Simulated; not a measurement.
# PdCoO2, BLYP: a self-consistent calculation at fixed positions

Program: an electronic-structure code (development build), plane waves with its own PAW datasets. The cell is strained, with displaced atoms. It was generated, and needn't be a real material.

## Input

Lengths are in Å, energies in eV and positions fractional. Keys for the starting density, mixing and convergence are left out.

```yaml
crystal:
  lattice:
    - [1.399235, 2.439391, 0.007659]
    - [-1.41265, 2.447136, 0.010461]
    - [-0.001398, -1.606926, 5.903994]
  atoms:
    - { symbol: Pd, position: [0.014, 0.942573, 0.024337] }
    - { symbol: Co, position: [0.517687, 0.501913, 0.511235] }
    - { symbol: O, position: [0.142244, 0.05455, 0.348813] }
    - { symbol: O, position: [0.884317, 0.920266, 0.673327] }
kpoints:
  mp_grid: { grid: [7, 7, 3], shift: [0.0, 0.0, 0.0] }
magnetization:
  spin_polarized: false
scf:
  occupations: { method: gaussian, width: 0.1762 }
  lower_state_search: "off"
hamiltonian:
  pseudopotentials: { kind: paw }
  xc: blyp
basis:
  ecutwfc: 420
```

## Result

- Free energy: -13258.8656 eV per cell, -3314.7164 eV per atom (its zero depends on the PAW datasets)
- Energy extrapolated to zero smearing: -13258.8508 eV per cell
- Valence electrons: 47
- k-points at the start of the run: 74
- Spin: not polarised

Electrons near each atom are the smooth valence density's integral over a sphere (radii in Å: Pd 1.40, Co 1.39, O 0.95). The spheres may overlap, only waves up to 11 Å⁻¹ are summed, and the values aren't ionic charges.

| Atom | Electrons |
|---|---|
| Pd 1 | 17.49 |
| Co 2 | 18.27 |
| O 3 | 5.83 |
| O 4 | 5.76 |

Long-wave Fourier components of the smooth valence density, as its integral over the cell times exp(-iG·r), in electrons:

| h k l | d, Å | Re | Im |
|---|---|---|---|
| 0 0 1 | 5.910 | -5.51 | -0.91 |
| 0 0 2 | 2.955 | 19.4 | -4.68 |
| 0 1 0 | 2.422 | 4.56 | 4.00 |
| 1 1 -1 | 2.418 | 2.23 | 4.78 |
| 1 0 0 | 2.409 | 3.50 | -0.03 |
| 1 1 0 | 2.360 | 22.1 | 1.11 |
| 0 1 -1 | 2.352 | 17.9 | 4.99 |
| 1 0 -1 | 2.344 | 21.8 | 0.13 |
| 0 1 1 | 2.144 | 12.7 | 0.78 |
| 1 0 1 | 2.134 | 11.5 | -2.79 |
| 1 1 -2 | 2.133 | 10.5 | 3.74 |
| 1 1 1 | 2.019 | -7.96 | 3.20 |
| 0 1 -2 | 2.007 | -8.26 | 2.37 |
| 1 0 -2 | 2.003 | -8.10 | 1.01 |

This state isn't known to be the ground state.
